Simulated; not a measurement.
# La2Bi2, a composed functional: a self-consistent calculation at fixed positions

Program: an electronic-structure code (development build), plane waves with its own PAW datasets. The cell is strained, with displaced atoms. It was generated, and needn't be a real material.

## Input

Lengths are in Å, energies in eV and positions fractional. Keys for the starting density, mixing and convergence are left out.

```yaml
crystal:
  lattice:
    - [-3.447156, 6.584754, 3.391777]
    - [3.414417, -0.031005, 3.42105]
    - [3.301836, 3.17893, 0.081575]
  atoms:
    - { symbol: La, position: [0.029084, 0.020972, 0.985059] }
    - { symbol: La, position: [0.520533, 0.470499, 0.922766] }
    - { symbol: Bi, position: [0.261438, 0.691801, 0.531781] }
    - { symbol: Bi, position: [0.700452, 0.214621, 0.462641] }
kpoints:
  mp_grid: { grid: [1, 3, 3], shift: [0, 0, 0] }
magnetization:
  spin_polarized: false
scf:
  occupations: { method: fermi_dirac }
hamiltonian:
  pseudopotentials: { kind: paw }
  xc:
    exchange: pbe
    correlation: pbe
    exx: { coeff: 0.369, omega: 0.254 }
basis:
  ecutwfc: 420
```

## Result

The hybrid ran on the mesh above. Its free energy and density were then corrected to a 3×5×5 mesh, by adding the change that a PBE run showed between the two meshes.

- Free energy: -37321.8633 eV per cell, -9330.4658 eV per atom (its zero depends on the PAW datasets)
- Valence electrons: 52
- k-points at the start of the run: 5
- Spin: not polarised

Electrons near each atom are the smooth valence density's integral over a sphere (radii in Å: La 1.40, Bi 1.40). The spheres may overlap, only waves up to 11 Å⁻¹ are summed, and the values aren't ionic charges.

| Atom | Electrons |
|---|---|
| La 1 | 8.05 |
| La 2 | 8.21 |
| Bi 3 | 13.11 |
| Bi 4 | 13.11 |

Long-wave Fourier components of the smooth valence density, as its integral over the cell times exp(-iG·r), in electrons:

| h k l | d, Å | Re | Im |
|---|---|---|---|
| 1 0 0 | 7.761 | -5.25 | -1.08 |
| 0 1 0 | 4.073 | -1.48 | -2.32 |
| 0 1 1 | 4.038 | -1.64 | -4.88 |
| 1 -1 0 | 3.899 | -8.27 | 1.35 |
| 2 0 0 | 3.881 | -7.53 | -7.95 |
| 1 0 1 | 3.864 | 8.22 | -1.35 |
| 1 1 1 | 3.850 | -7.00 | -6.27 |
| 0 0 1 | 3.728 | -8.98 | 2.72 |
| 1 1 0 | 3.371 | 25.4 | 6.03 |
| 1 -1 -1 | 3.363 | 25.4 | -7.43 |
| 2 0 1 | 3.241 | 22.2 | 3.45 |
| 2 -1 0 | 3.094 | 7.43 | 0.44 |
| 2 1 1 | 3.060 | 6.95 | 0.98 |
| 1 0 -1 | 3.013 | 0.10 | 1.21 |

This state isn't known to be the ground state.
